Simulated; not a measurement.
# FeO3La, r2SCAN +U with spin-orbit coupling: a self-consistent calculation at fixed positions

Program: an electronic-structure code (development build), plane waves with its own PAW datasets. The cell matches entry 1542144 of the Crystallography Open Database, at 1.023 times its volume per atom.

## Input

Lengths are in Å, energies in eV and positions fractional. Keys for the starting density, mixing and convergence are left out.

```yaml
crystal:
  lattice:
    - [3.920006, 0.0, 0.0]
    - [0.0, 3.920006, 0.0]
    - [0.0, 0.0, 3.920006]
  atoms:
    - { symbol: Fe, position: [0.5, 0.5, 0.5], spin: 4, spin_axis: [0.44943, -0.31394, -0.83633] }
    - { symbol: O, position: [0.5, 0.5, 0.0] }
    - { symbol: O, position: [0.0, 0.5, 0.5] }
    - { symbol: O, position: [0.5, 0.0, 0.5] }
    - { symbol: La, position: [0.0, 0.0, 0.0] }
kpoints:
  mp_grid: { grid: [5, 5, 5], shift: [0.0, 0.0, 0.0] }
magnetization:
  noncollinear: true
  spin_orbit: true
scf:
  occupations: { method: fermi_dirac }
hamiltonian:
  pseudopotentials: { kind: paw_fr }
  xc: r2scan
  hubbard:
    projectors: all-electron-ortho-atomic
    sites: [{ species: Fe, l: d, u: 5.2, j: 0.59 }]
basis:
  ecutwfc: 500
```

## Result

- Free energy: -12444.8489 eV per cell, -2488.9698 eV per atom (its zero depends on the PAW datasets)
- Energy extrapolated to zero smearing: -12444.8488 eV per cell
- Valence electrons: 45
- k-points at the start of the run: 63
- Spin: spinor wavefunctions
- Total spin moment of the cell: about (2.2, -1.6, -4.2) μB

Electrons near each atom are the smooth valence density's integral over a sphere (radii in Å: Fe 1.40, O 0.95, La 1.40). The spheres may overlap, only waves up to 11 Å⁻¹ are summed, and the values aren't ionic charges. The spin moments are the program's own, under a smooth weight round each atom that overlaps its neighbours', so an atom can show some of a neighbour's spin and they needn't add up to the total.

| Atom | Electrons | Spin moment (x, y, z), μB |
|---|---|---|
| Fe 1 | 16.24 | 1.89, -1.32, -3.52 |
| O 2 | 5.78 | 0.24, -0.17, -0.45 |
| O 3 | 5.78 | 0.24, -0.17, -0.45 |
| O 4 | 5.78 | 0.24, -0.17, -0.45 |
| La 5 | 8.03 | 0.00, 0.00, 0.00 |

Eigenvalues of the Hubbard occupation matrices (spin and orbital together):

- Fe 1 3d: 0.08 0.08 0.08 0.23 0.23 0.99 0.99 1.00 1.00 1.00

Long-wave Fourier components of the smooth valence density, as the integral over the cell of the density times exp(-iG·r), in electrons:

| h k l | d, Å | Re | Im |
|---|---|---|---|
| 0 0 1 | 3.920 | -12.1 | 0.00 |
| 0 1 0 | 3.920 | -12.1 | 0.00 |
| 1 0 0 | 3.920 | -12.1 | 0.00 |
| 0 1 1 | 2.772 | 9.74 | 0.00 |
| 0 1 -1 | 2.772 | 9.74 | 0.00 |
| 1 0 1 | 2.772 | 9.74 | 0.00 |
| 1 0 -1 | 2.772 | 9.74 | 0.00 |
| 1 1 0 | 2.772 | 9.74 | 0.00 |
| 1 -1 0 | 2.772 | 9.74 | 0.00 |
| 1 1 1 | 2.263 | 3.66 | 0.00 |
| 1 1 -1 | 2.263 | 3.66 | 0.00 |
| 1 -1 1 | 2.263 | 3.66 | 0.00 |
| 1 -1 -1 | 2.263 | 3.66 | 0.00 |
| 0 0 2 | 1.960 | 18.3 | 0.00 |

This state isn't known to be the ground state.
